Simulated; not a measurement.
# S4Si2, PBE: a self-consistent calculation at fixed positions

Program: an electronic-structure code (development build), plane waves with its own PAW datasets. The cell is disordered. It was generated, and needn't be a real material.

## Input

Lengths are in Å, energies in eV and positions fractional. Keys for the starting density, mixing and convergence are left out.

```yaml
crystal:
  lattice:
    - [4.798382, 0.05903, -0.785104]
    - [1.186711, 5.116359, -0.286426]
    - [-0.836817, 0.358318, 6.134486]
  atoms:
    - { symbol: S, position: [0.621353, 0.059773, 0.133613] }
    - { symbol: S, position: [0.198215, 0.083809, 0.4393] }
    - { symbol: S, position: [0.245352, 0.584058, 0.215524] }
    - { symbol: S, position: [0.475935, 0.436564, 0.752882] }
    - { symbol: Si, position: [0.029148, 0.011172, 0.851838] }
    - { symbol: Si, position: [0.835405, 0.624331, 0.508325] }
kpoints:
  mp_grid: { grid: [4, 4, 3], shift: [0.0, 0.5, 0.5] }
magnetization:
  spin_polarized: false
scf:
  occupations: { method: fermi_dirac }
  lower_state_search: "off"
hamiltonian:
  pseudopotentials: { kind: paw }
  xc: pbe
basis:
  ecutwfc: 420
```

## Result

- Free energy: -4873.7845 eV per cell, -812.2974 eV per atom (its zero depends on the PAW datasets)
- Energy extrapolated to zero smearing: -4873.6857 eV per cell
- Valence electrons: 32
- k-points at the start of the run: 24
- Spin: not polarised

Electrons near each atom are the smooth valence density's integral over a sphere (radii in Å: S 1.32, Si 1.40). The spheres may overlap, only waves up to 11 Å⁻¹ are summed, and the values aren't ionic charges.

| Atom | Electrons |
|---|---|
| S 1 | 4.87 |
| S 2 | 4.87 |
| S 3 | 4.87 |
| S 4 | 4.91 |
| Si 5 | 2.51 |
| Si 6 | 2.51 |

Long-wave Fourier components of the smooth valence density, as its integral over the cell times exp(-iG·r), in electrons:

| h k l | d, Å | Re | Im |
|---|---|---|---|
| 0 0 1 | 5.925 | -1.21 | -2.95 |
| 0 1 0 | 5.096 | 0.70 | -1.83 |
| 1 0 0 | 4.508 | -2.57 | -4.36 |
| 1 0 -1 | 4.239 | -0.56 | 3.38 |
| 0 1 1 | 3.955 | 2.34 | -2.71 |
| 1 1 0 | 3.883 | 2.58 | 3.97 |
| 0 1 -1 | 3.778 | -0.78 | 2.59 |
| 1 1 -1 | 3.631 | -0.16 | 2.20 |
| 1 0 1 | 3.166 | -3.84 | 1.31 |
| 1 -1 0 | 3.027 | 1.79 | -0.17 |
| 1 -1 -1 | 2.981 | -6.18 | -2.11 |
| 1 1 1 | 2.965 | 3.07 | 6.87 |
| 0 0 2 | 2.962 | -2.59 | -1.03 |
| 1 0 -2 | 2.898 | 0.81 | -1.34 |

This state isn't known to be the ground state.
